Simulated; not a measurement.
# LaSi2Ru2, r2SCAN: a self-consistent calculation at fixed positions

Program: an electronic-structure code (development build), plane waves with its own PAW datasets. The cell is a known structure type with other elements put in, at an estimated volume. It was generated, and needn't be a real material.

## Input

Lengths are in Å, energies in eV and positions fractional. Keys for the starting density, mixing and convergence are left out.

```yaml
crystal:
  lattice:
    - [0.0, 4.137951, 0.0]
    - [4.137951, 0.0, 0.0]
    - [2.068975, 2.068975, -5.190461]
  atoms:
    - { symbol: La, position: [0.0, 0.0, 0.0] }
    - { symbol: Si, position: [0.38, 0.38, 0.24] }
    - { symbol: Si, position: [0.62, 0.62, 0.76] }
    - { symbol: Ru, position: [0.75, 0.25, 0.5] }
    - { symbol: Ru, position: [0.25, 0.75, 0.5] }
kpoints:
  mp_grid: { grid: [5, 5, 4], shift: [0.5, 0.5, 0.0] }
magnetization:
  spin_polarized: false
scf:
  occupations: { method: fermi_dirac }
  lower_state_search: "off"
hamiltonian:
  pseudopotentials: { kind: paw }
  xc: r2scan
basis:
  ecutwfc: 500
```

## Result

- Free energy: -19328.3873 eV per cell, -3865.6775 eV per atom (its zero depends on the PAW datasets)
- Energy extrapolated to zero smearing: -19328.3318 eV per cell
- Valence electrons: 51
- k-points at the start of the run: 33
- Spin: not polarised

Electrons near each atom are the smooth valence density's integral over a sphere (radii in Å: La 1.40, Si 1.40, Ru 1.40). The spheres may overlap, only waves up to 11 Å⁻¹ are summed, and the values aren't ionic charges.

| Atom | Electrons |
|---|---|
| La 1 | 8.23 |
| Si 2 | 3.77 |
| Si 3 | 3.77 |
| Ru 4 | 15.30 |
| Ru 5 | 15.30 |

Long-wave Fourier components of the smooth valence density, as its integral over the cell times exp(-iG·r), in electrons:

| h k l | d, Å | Re | Im |
|---|---|---|---|
| 0 0 1 | 5.191 | -19.0 | 0.00 |
| 0 1 0 | 3.844 | 2.99 | 0.00 |
| 1 0 0 | 3.844 | 2.99 | 0.00 |
| 0 1 1 | 3.844 | 2.99 | 0.00 |
| 1 0 1 | 3.844 | 2.99 | 0.00 |
| 1 1 1 | 2.926 | -13.1 | 0.00 |
| 1 -1 0 | 2.926 | -13.1 | 0.00 |
| 0 1 2 | 2.655 | 4.06 | 0.00 |
| 0 1 -1 | 2.655 | 4.07 | 0.00 |
| 1 0 2 | 2.655 | 4.06 | 0.00 |
| 1 0 -1 | 2.655 | 4.07 | 0.00 |
| 0 0 2 | 2.595 | 18.1 | 0.00 |
| 1 1 0 | 2.549 | 19.2 | 0.00 |
| 1 1 2 | 2.549 | 19.2 | 0.00 |

This state isn't known to be the ground state.
